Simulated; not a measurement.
# Ba2BiSnO6, PBE: a self-consistent calculation at fixed positions

Program: an electronic-structure code (development build), plane waves with its own PAW datasets. The cell is a known structure type with other elements put in, then strained and with its atoms displaced. It was generated, and needn't be a real material.

## Input

Lengths are in Å, energies in eV and positions fractional. Keys for the starting density, mixing and convergence are left out.

```yaml
crystal:
  lattice:
    - [-0.022584, 4.246543, 4.129967]
    - [4.239742, 0.000654, 4.106729]
    - [4.261901, 4.245464, -0.021504]
  atoms:
    - { symbol: Ba, position: [0.231106, 0.195702, 0.342338] }
    - { symbol: Ba, position: [0.691494, 0.788199, 0.737462] }
    - { symbol: Bi, position: [0.953641, 0.015124, 0.008153] }
    - { symbol: Sn, position: [0.493233, 0.515208, 0.475059] }
    - { symbol: O, position: [0.743358, 0.245903, 0.245509] }
    - { symbol: O, position: [0.325245, 0.734265, 0.226489] }
    - { symbol: O, position: [0.255161, 0.75125, 0.719423] }
    - { symbol: O, position: [0.719004, 0.25563, 0.722628] }
    - { symbol: O, position: [0.244046, 0.221276, 0.766959] }
    - { symbol: O, position: [0.775378, 0.760052, 0.195788] }
kpoints:
  mp_grid: { grid: [4, 4, 4], shift: [0.0, 0.0, 0.0] }
magnetization:
  spin_polarized: false
scf:
  occupations: { method: fermi_dirac }
  lower_state_search: "off"
hamiltonian:
  pseudopotentials: { kind: paw }
  xc: pbe
basis:
  ecutwfc: 420
```

## Result

- Free energy: -33725.5283 eV per cell, -3372.5528 eV per atom (its zero depends on the PAW datasets)
- Energy extrapolated to zero smearing: -33725.5049 eV per cell
- Valence electrons: 85
- k-points at the start of the run: 36
- Spin: not polarised

Electrons near each atom are the smooth valence density's integral over a sphere (radii in Å: Ba 1.40, Bi 1.40, Sn 1.40, O 0.95). The spheres may overlap, only waves up to 11 Å⁻¹ are summed, and the values aren't ionic charges.

| Atom | Electrons |
|---|---|
| Ba 1 | 7.46 |
| Ba 2 | 7.42 |
| Bi 3 | 13.51 |
| Sn 4 | 13.08 |
| O 5 | 5.74 |
| O 6 | 5.80 |
| O 7 | 5.70 |
| O 8 | 5.70 |
| O 9 | 5.68 |
| O 10 | 5.85 |

Long-wave Fourier components of the smooth valence density, as its integral over the cell times exp(-iG·r), in electrons:

| h k l | d, Å | Re | Im |
|---|---|---|---|
| 1 0 0 | 4.881 | -4.56 | 2.66 |
| 0 0 1 | 4.879 | -2.08 | -0.99 |
| 1 1 1 | 4.846 | -1.06 | 0.37 |
| 0 1 0 | 4.845 | 4.75 | 0.21 |
| 0 1 1 | 4.262 | 19.7 | 3.98 |
| 1 0 1 | 4.246 | 21.0 | 6.13 |
| 1 1 0 | 4.129 | 20.1 | -2.62 |
| 1 -1 0 | 3.008 | 13.1 | 5.69 |
| 1 1 2 | 3.008 | 12.8 | -0.35 |
| 1 0 -1 | 2.981 | 12.0 | 4.73 |
| 2 1 1 | 2.961 | 13.7 | 7.56 |
| 0 1 -1 | 2.959 | 12.1 | 0.02 |
| 1 2 1 | 2.950 | 13.3 | -0.96 |
| 1 -1 -1 | 2.569 | -1.25 | 3.58 |

This state isn't known to be the ground state.
